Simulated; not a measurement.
# F2S2Ho2, PBE: a self-consistent calculation at fixed positions

Program: an electronic-structure code (development build), plane waves with its own PAW datasets. The cell is strained, with displaced atoms. It was generated, and needn't be a real material.

## Input

Lengths are in Å, energies in eV and positions fractional. Keys for the starting density, mixing and convergence are left out.

```yaml
crystal:
  lattice:
    - [3.731607, -0.006538, -0.008242]
    - [-0.006538, 3.730198, 0.006635]
    - [-0.014929, 0.012018, 6.800469]
  atoms:
    - { symbol: F, position: [0.782509, 0.248787, 0.992007] }
    - { symbol: F, position: [0.304677, 0.708082, 0.973533] }
    - { symbol: S, position: [0.256835, 0.264592, 0.676725] }
    - { symbol: S, position: [0.722288, 0.784065, 0.339732] }
    - { symbol: Ho, position: [0.254236, 0.310741, 0.194628] }
    - { symbol: Ho, position: [0.777444, 0.71052, 0.753017] }
kpoints:
  mp_grid: { grid: [5, 5, 3], shift: [0.0, 0.0, 0.0] }
magnetization:
  spin_polarized: false
scf:
  occupations: { method: fermi_dirac }
  lower_state_search: "off"
hamiltonian:
  pseudopotentials: { kind: paw }
  xc: pbe
basis:
  ecutwfc: 420
```

## Result

- Free energy: -26064.2907 eV per cell, -4344.0484 eV per atom (its zero depends on the PAW datasets)
- Energy extrapolated to zero smearing: -26063.6212 eV per cell
- Valence electrons: 68
- k-points at the start of the run: 38
- Spin: not polarised

Electrons near each atom are the smooth valence density's integral over a sphere (radii in Å: F 0.96, S 1.32, Ho 1.40). The spheres may overlap, only waves up to 11 Å⁻¹ are summed, and the values aren't ionic charges.

| Atom | Electrons |
|---|---|
| F 1 | 6.76 |
| F 2 | 6.78 |
| S 3 | 5.46 |
| S 4 | 5.39 |
| Ho 5 | 18.99 |
| Ho 6 | 19.02 |

Long-wave Fourier components of the smooth valence density, as its integral over the cell times exp(-iG·r), in electrons:

| h k l | d, Å | Re | Im |
|---|---|---|---|
| 0 0 1 | 6.800 | 14.9 | 2.83 |
| 1 0 0 | 3.732 | 0.64 | -0.01 |
| 0 1 0 | 3.730 | -10.6 | 0.38 |
| 0 0 2 | 3.400 | -18.1 | -6.05 |
| 1 0 -1 | 3.277 | 21.1 | -7.50 |
| 0 1 1 | 3.275 | -25.2 | -4.36 |
| 0 1 -1 | 3.266 | 18.1 | -5.22 |
| 1 0 1 | 3.265 | -22.1 | -1.66 |
| 1 -1 0 | 2.643 | 17.6 | 4.14 |
| 1 1 0 | 2.634 | -17.5 | 2.89 |
| 1 0 -2 | 2.519 | 7.94 | -1.38 |
| 0 1 2 | 2.517 | -6.54 | -0.26 |
| 0 1 -2 | 2.509 | 16.6 | -5.88 |
| 1 0 2 | 2.508 | -12.2 | -2.20 |

This state isn't known to be the ground state.
